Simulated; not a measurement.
# Cl4PtK2, r2SCAN: a self-consistent calculation at fixed positions

Program: an electronic-structure code (development build), plane waves with its own PAW datasets. The cell is a slab in vacuum. It was generated, and needn't be a real material.

## Input

Lengths are in Å, energies in eV and positions fractional. Keys for the starting density, mixing and convergence are left out.

```yaml
crystal:
  lattice:
    - [4.092787, 0.0, 0.0]
    - [-0.381205, 6.798138, 0.0]
    - [0.0, 0.0, 17.543254]
  atoms:
    - { symbol: Cl, position: [0.973883, 0.181101, 0.350715] }
    - { symbol: Cl, position: [0.949944, 0.721829, 0.326465] }
    - { symbol: Cl, position: [0.984702, 0.7369, 0.158292] }
    - { symbol: Cl, position: [0.995461, 0.224204, 0.153243] }
    - { symbol: Pt, position: [0.980678, 0.963287, 0.23738] }
    - { symbol: K, position: [0.502375, 0.984744, 0.049115] }
    - { symbol: K, position: [0.483796, 0.468777, 0.246303] }
kpoints:
  mp_grid: { grid: [5, 3, 1], shift: [0.0, 0.5, 0.0] }
magnetization:
  spin_polarized: false
scf:
  occupations: { method: fermi_dirac }
  lower_state_search: "off"
hamiltonian:
  pseudopotentials: { kind: paw }
  xc: r2scan
basis:
  ecutwfc: 500
```

## Result

- Free energy: -19964.3123 eV per cell, -2852.0446 eV per atom (its zero depends on the PAW datasets)
- Energy extrapolated to zero smearing: -19964.3118 eV per cell
- Valence electrons: 64
- k-points at the start of the run: 8
- Spin: not polarised

Electrons near each atom are the smooth valence density's integral over a sphere (radii in Å: Cl 1.28, Pt 1.40, K 1.40). The spheres may overlap, only waves up to 11 Å⁻¹ are summed, and the values aren't ionic charges.

| Atom | Electrons |
|---|---|
| Cl 1 | 6.17 |
| Cl 2 | 6.29 |
| Cl 3 | 6.54 |
| Cl 4 | 6.32 |
| Pt 5 | 17.30 |
| K 6 | 7.80 |
| K 7 | 7.85 |

Long-wave Fourier components of the smooth valence density, as its integral over the cell times exp(-iG·r), in electrons:

| h k l | d, Å | Re | Im |
|---|---|---|---|
| 0 0 1 | 17.543 | 10.0 | -52.4 |
| 0 0 2 | 8.772 | -28.9 | -8.36 |
| 0 1 0 | 6.798 | 17.7 | 3.39 |
| 0 1 1 | 6.339 | 10.7 | -10.5 |
| 0 1 -1 | 6.339 | 3.99 | 13.1 |
| 0 0 3 | 5.848 | -0.03 | 12.7 |
| 0 1 2 | 5.373 | -0.87 | -8.56 |
| 0 1 -2 | 5.373 | -3.24 | 1.62 |
| 0 1 3 | 4.433 | -2.12 | 0.62 |
| 0 1 -3 | 4.433 | 5.81 | -0.43 |
| 0 0 4 | 4.386 | 8.45 | -1.96 |
| 1 0 0 | 4.086 | 19.8 | 3.96 |
| 1 0 1 | 3.980 | -1.04 | -21.2 |
| 1 0 -1 | 3.980 | -7.85 | 20.0 |

This state isn't known to be the ground state.
